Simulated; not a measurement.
# Ba2CaOsPt6, r2SCAN: a self-consistent calculation at fixed positions

Program: an electronic-structure code (development build), plane waves with its own PAW datasets. The cell is a known structure type with other elements put in, at an estimated volume. It was generated, and needn't be a real material.

## Input

Lengths are in Å, energies in eV and positions fractional. Keys for the starting density, mixing and convergence are left out.

```yaml
crystal:
  lattice:
    - [0.0, 4.54501, 4.54501]
    - [4.54501, 0.0, 4.54501]
    - [4.54501, 4.54501, 0.0]
  atoms:
    - { symbol: Ba, position: [0.25, 0.25, 0.25] }
    - { symbol: Ba, position: [0.75, 0.75, 0.75] }
    - { symbol: Ca, position: [0.5, 0.5, 0.5] }
    - { symbol: Os, position: [0.0, 0.0, 0.0] }
    - { symbol: Pt, position: [0.767, 0.233, 0.233] }
    - { symbol: Pt, position: [0.233, 0.767, 0.233] }
    - { symbol: Pt, position: [0.233, 0.767, 0.767] }
    - { symbol: Pt, position: [0.767, 0.233, 0.767] }
    - { symbol: Pt, position: [0.233, 0.233, 0.767] }
    - { symbol: Pt, position: [0.767, 0.767, 0.233] }
kpoints:
  mp_grid: { grid: [4, 4, 4], shift: [0.0, 0.0, 0.0] }
magnetization:
  spin_polarized: false
scf:
  occupations: { method: fermi_dirac, width: 0.0732 }
  lower_state_search: "off"
hamiltonian:
  pseudopotentials: { kind: paw }
  xc: r2scan
basis:
  ecutwfc: 500
```

## Result

- Free energy: -100355.9913 eV per cell, -10035.5991 eV per atom (its zero depends on the PAW datasets)
- Energy extrapolated to zero smearing: -100355.9514 eV per cell
- Valence electrons: 154
- k-points at the start of the run: 8
- Spin: not polarised

Electrons near each atom are the smooth valence density's integral over a sphere (radii in Å: Ba 1.40, Ca 1.40, Os 1.40, Pt 1.40). The spheres may overlap, only waves up to 11 Å⁻¹ are summed, and the values aren't ionic charges.

| Atom | Electrons |
|---|---|
| Ba 1 | 7.51 |
| Ba 2 | 7.51 |
| Ca 3 | 9.67 |
| Os 4 | 17.93 |
| Pt 5 | 17.62 |
| Pt 6 | 17.62 |
| Pt 7 | 17.62 |
| Pt 8 | 17.62 |
| Pt 9 | 17.62 |
| Pt 10 | 17.62 |

Long-wave Fourier components of the smooth valence density, as its integral over the cell times exp(-iG·r), in electrons:

| h k l | d, Å | Re | Im |
|---|---|---|---|
| 0 0 1 | 5.248 | 14.7 | 0.00 |
| 0 1 0 | 5.248 | 14.7 | 0.00 |
| 1 0 0 | 5.248 | 14.7 | 0.00 |
| 1 1 1 | 5.248 | 14.7 | 0.00 |
| 0 1 1 | 4.545 | 36.9 | 0.00 |
| 1 0 1 | 4.545 | 36.9 | 0.00 |
| 1 1 0 | 4.545 | 36.9 | 0.00 |
| 1 2 1 | 3.214 | 1.09 | 0.00 |
| 2 1 1 | 3.214 | 1.09 | 0.00 |
| 0 1 -1 | 3.214 | 1.09 | 0.00 |
| 1 0 -1 | 3.214 | 1.09 | 0.00 |
| 1 1 2 | 3.214 | 1.09 | 0.00 |
| 1 -1 0 | 3.214 | 1.09 | 0.00 |
| 0 1 2 | 2.741 | 0.96 | 0.00 |

This state isn't known to be the ground state.
